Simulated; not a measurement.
# N4Al8C3, PBEsol: a self-consistent calculation at fixed positions

Program: an electronic-structure code (development build), plane waves with its own PAW datasets. The cell is a known structure type with other elements put in, at an estimated volume, with no exact symmetry. It was generated, and needn't be a real material.

## Input

Lengths are in Å, energies in eV and positions fractional. Keys for the starting density, mixing and convergence are left out.

```yaml
crystal:
  lattice:
    - [3.2773661, -0.00029295, -0.000993]
    - [-1.63893711, 2.83776318, 0.00038487]
    - [-0.00550542, -1.8924792, 18.73033158]
  atoms:
    - { symbol: "N", position: [0.110665, 0.156122, 0.306494] }
    - { symbol: "N", position: [0.858232, 0.827018, 0.69965] }
    - { symbol: Al, position: [0.210975, 0.378781, 0.454931] }
    - { symbol: Al, position: [0.858655, 0.727902, 0.53977] }
    - { symbol: "N", position: [0.751406, 0.433569, 0.155841] }
    - { symbol: "N", position: [0.233628, 0.528994, 0.829325] }
    - { symbol: Al, position: [0.756165, 0.516823, 0.331001] }
    - { symbol: Al, position: [0.277558, 0.382452, 0.67257] }
    - { symbol: C, position: [0.809254, 0.67641, 0.427391] }
    - { symbol: C, position: [0.169373, 0.409402, 0.568637] }
    - { symbol: Al, position: [0.716419, 0.378172, 0.064641] }
    - { symbol: Al, position: [0.312495, 0.613987, 0.941637] }
    - { symbol: Al, position: [0.041227, 0.164619, 0.186136] }
    - { symbol: Al, position: [0.027771, 0.912268, 0.808844] }
    - { symbol: C, position: [0.979225, 0.028528, 0.993185] }
kpoints:
  mp_grid: { grid: [6, 6, 1], shift: [0.0, 0.5, 0.0] }
magnetization:
  spin_polarized: false
scf:
  occupations: { method: fermi_dirac, width: 0.0142 }
  lower_state_search: "off"
hamiltonian:
  pseudopotentials: { kind: paw }
  xc: pbesol
basis:
  ecutwfc: 420
```

## Result

- Free energy: -6455.4093 eV per cell, -430.3606 eV per atom (its zero depends on the PAW datasets)
- Energy extrapolated to zero smearing: -6455.4077 eV per cell
- Valence electrons: 56
- k-points at the start of the run: 18
- Spin: not polarised

Electrons near each atom are the smooth valence density's integral over a sphere (radii in Å: N 1.02, Al 1.40, C 1.06). The spheres may overlap, only waves up to 11 Å⁻¹ are summed, and the values aren't ionic charges.

| Atom | Electrons |
|---|---|
| N 1 | 4.93 |
| N 2 | 5.05 |
| Al 3 | 3.32 |
| Al 4 | 3.26 |
| N 5 | 5.15 |
| N 6 | 5.03 |
| Al 7 | 3.30 |
| Al 8 | 3.37 |
| C 9 | 4.19 |
| C 10 | 4.05 |
| Al 11 | 2.88 |
| Al 12 | 2.49 |
| Al 13 | 2.86 |
| Al 14 | 3.24 |
| C 15 | 3.79 |

Long-wave Fourier components of the smooth valence density, as its integral over the cell times exp(-iG·r), in electrons:

| h k l | d, Å | Re | Im |
|---|---|---|---|
| 0 0 1 | 18.730 | -2.22 | 0.27 |
| 0 0 2 | 9.365 | -1.71 | 0.31 |
| 0 0 3 | 6.243 | -0.18 | -1.94 |
| 0 0 4 | 4.683 | -0.49 | -0.44 |
| 0 0 5 | 3.746 | 1.25 | 2.59 |
| 0 0 6 | 3.122 | 8.85 | 2.05 |
| 1 -1 0 | 2.835 | 9.10 | 1.74 |
| 1 0 0 | 2.834 | 10.2 | 0.88 |
| 0 1 -1 | 2.834 | 7.15 | -1.20 |
| 1 -1 1 | 2.824 | -9.46 | 0.20 |
| 1 0 -1 | 2.824 | -4.84 | 0.28 |
| 0 1 0 | 2.823 | -4.82 | -0.30 |
| 1 -1 -1 | 2.782 | 2.36 | -0.23 |
| 0 1 -2 | 2.781 | 1.25 | -0.81 |

This state isn't known to be the ground state.
